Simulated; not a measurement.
# Hg2La2Cs2Se6, r2SCAN with spin-orbit coupling: a self-consistent calculation at fixed positions

Program: an electronic-structure code (development build), plane waves with its own PAW datasets. The cell is strained, with displaced atoms. It was generated, and needn't be a real material.

## Input

Lengths are in Å, energies in eV and positions fractional. Keys for the starting density, mixing and convergence are left out.

```yaml
crystal:
  lattice:
    - [4.366554, 0.053623, -0.016722]
    - [2.087443, -7.972642, 0.031369]
    - [0.043344, 0.057622, -11.419127]
  atoms:
    - { symbol: Hg, position: [0.421211, 0.094007, 0.765869] }
    - { symbol: Hg, position: [0.5038, 0.915837, 0.242201] }
    - { symbol: La, position: [0.965857, 0.018663, 0.018589] }
    - { symbol: La, position: [0.978515, 0.006514, 0.505224] }
    - { symbol: Cs, position: [0.719346, 0.511375, 0.736453] }
    - { symbol: Cs, position: [0.229647, 0.473556, 0.248289] }
    - { symbol: Se, position: [0.420405, 0.226235, 0.942019] }
    - { symbol: Se, position: [0.682738, 0.743779, 0.448988] }
    - { symbol: Se, position: [0.571749, 0.71882, 0.042994] }
    - { symbol: Se, position: [0.342693, 0.26512, 0.527075] }
    - { symbol: Se, position: [0.084619, 0.821963, 0.740448] }
    - { symbol: Se, position: [0.904093, 0.109752, 0.257778] }
kpoints:
  mp_grid: { grid: [4, 3, 2], shift: [0.5, 0.5, 0.5] }
magnetization:
  noncollinear: true
  spin_orbit: true
scf:
  occupations: { method: fermi_dirac, width: 0.0337 }
hamiltonian:
  pseudopotentials: { kind: paw_fr }
  xc: r2scan
basis:
  ecutwfc: 500
```

## Result

- Free energy: -84318.2106 eV per cell, -7026.5176 eV per atom (its zero depends on the PAW datasets)
- Energy extrapolated to zero smearing: -84318.2106 eV per cell
- Valence electrons: 176
- k-points at the start of the run: 12
- Spin: spinor wavefunctions, with every site's spin moment under 0.01 μB

Electrons near each atom are the smooth valence density's integral over a sphere (radii in Å: Hg 1.40, La 1.40, Cs 1.40, Se 1.40). The spheres may overlap, only waves up to 11 Å⁻¹ are summed, and the values aren't ionic charges.

| Atom | Electrons |
|---|---|
| Hg 1 | 18.65 |
| Hg 2 | 18.60 |
| La 3 | 8.17 |
| La 4 | 8.14 |
| Cs 5 | 6.70 |
| Cs 6 | 6.69 |
| Se 7 | 15.36 |
| Se 8 | 15.01 |
| Se 9 | 14.93 |
| Se 10 | 14.99 |
| Se 11 | 14.95 |
| Se 12 | 15.17 |

Long-wave Fourier components of the smooth valence density, as its integral over the cell times exp(-iG·r), in electrons:

| h k l | d, Å | Re | Im |
|---|---|---|---|
| 0 0 1 | 11.418 | -0.16 | -1.80 |
| 0 1 0 | 7.997 | 50.3 | 1.03 |
| 0 1 -1 | 6.581 | -7.90 | 4.10 |
| 0 1 1 | 6.520 | 13.7 | -5.45 |
| 0 0 2 | 5.709 | -11.6 | 3.76 |
| 0 1 -2 | 4.668 | -29.4 | -7.24 |
| 0 1 2 | 4.625 | -13.8 | -0.38 |
| 1 0 0 | 4.238 | -31.0 | -3.66 |
| 1 1 0 | 4.186 | -26.6 | 1.23 |
| 0 2 0 | 3.999 | -21.2 | -11.4 |
| 1 0 1 | 3.986 | 8.40 | -1.65 |
| 1 0 -1 | 3.960 | -34.1 | -1.49 |
| 1 1 1 | 3.936 | -11.0 | -7.35 |
| 1 1 -1 | 3.924 | 24.6 | -2.61 |

This state isn't known to be the ground state.
